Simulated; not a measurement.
# Sr2V2O6, PBE +U: a self-consistent calculation at fixed positions

Program: an electronic-structure code (development build), plane waves with its own PAW datasets. The cell matches entry 1512117 of the Crystallography Open Database, at 0.982 times its volume per atom.

## Input

Lengths are in Å, energies in eV and positions fractional. Keys for the starting density, mixing and convergence are left out.

```yaml
crystal:
  lattice:
    - [3.81766412, 3.81766412, 0.0]
    - [3.81766412, -3.81766412, 0.0]
    - [0.0, 0.0, 3.81766412]
  atoms:
    - { symbol: Sr, position: [0.0, 0.5, 0.5] }
    - { symbol: Sr, position: [0.5, 0.0, 0.5] }
    - { symbol: V, position: [0.0, 0.0, 0.0], spin: 2.0 }
    - { symbol: V, position: [0.5, 0.5, 0.0], spin: -2.0 }
    - { symbol: O, position: [0.25, 0.25, 0.0] }
    - { symbol: O, position: [0.75, 0.75, 0.0] }
    - { symbol: O, position: [0.25, 0.75, 0.0] }
    - { symbol: O, position: [0.75, 0.25, 0.0] }
    - { symbol: O, position: [0.0, 0.0, 0.5] }
    - { symbol: O, position: [0.5, 0.5, 0.5] }
kpoints:
  mp_grid: { grid: [4, 4, 5], shift: [0.0, 0.0, 0.0] }
magnetization:
  spin_polarized: true
scf:
  occupations: { method: tetrahedron }
hamiltonian:
  pseudopotentials: { kind: paw }
  xc: pbe
  hubbard:
    projectors: all-electron-ortho-atomic
    sites: [{ species: V, l: d, u_eff: 2.09 }]
basis:
  ecutwfc: 420
```

## Result

- Free energy: -16326.0025 eV per cell, -1632.6003 eV per atom (its zero depends on the PAW datasets)
- Valence electrons: 82
- k-points at the start of the run: 42 (the crystal's symmetry wasn't imposed)
- Spin: collinear
- Total spin moment of the cell: about -2.0 μB

Electrons near each atom are the smooth valence density's integral over a sphere (radii in Å: Sr 1.40, V 1.40, O 0.95). The spheres may overlap, only waves up to 11 Å⁻¹ are summed, and the values aren't ionic charges. The spin moments are the program's own, from other spheres that don't overlap.

| Atom | Electrons | Spin moment, μB |
|---|---|---|
| Sr 1 | 8.11 | 0.00 |
| Sr 2 | 8.11 | 0.00 |
| V 3 | 13.61 | -0.85 |
| V 4 | 13.61 | -0.81 |
| O 5 | 5.76 | 0.03 |
| O 6 | 5.76 | 0.03 |
| O 7 | 5.76 | 0.03 |
| O 8 | 5.76 | 0.03 |
| O 9 | 5.77 | 0.04 |
| O 10 | 5.76 | 0.05 |

Long-wave Fourier components of the smooth valence density, as its integral over the cell times exp(-iG·r), in electrons:

| h k l | d, Å | Re | Im |
|---|---|---|---|
| 0 0 1 | 3.818 | 17.2 | 0.00 |
| 1 1 0 | 3.818 | 17.2 | 0.00 |
| 1 -1 0 | 3.818 | 17.2 | 0.00 |
| 0 1 1 | 3.117 | 0.03 | 0.00 |
| 0 1 -1 | 3.117 | 0.03 | 0.00 |
| 1 0 1 | 3.117 | 0.03 | 0.00 |
| 1 0 -1 | 3.117 | 0.03 | 0.00 |
| 0 2 0 | 2.700 | 14.8 | 0.00 |
| 1 1 1 | 2.700 | 14.8 | 0.00 |
| 1 1 -1 | 2.700 | 14.8 | 0.00 |
| 1 -1 1 | 2.700 | 14.8 | 0.00 |
| 1 -1 -1 | 2.700 | 14.8 | 0.00 |
| 2 0 0 | 2.700 | 14.8 | 0.00 |
| 1 2 0 | 2.414 | -0.03 | 0.00 |

This state isn't known to be the ground state.
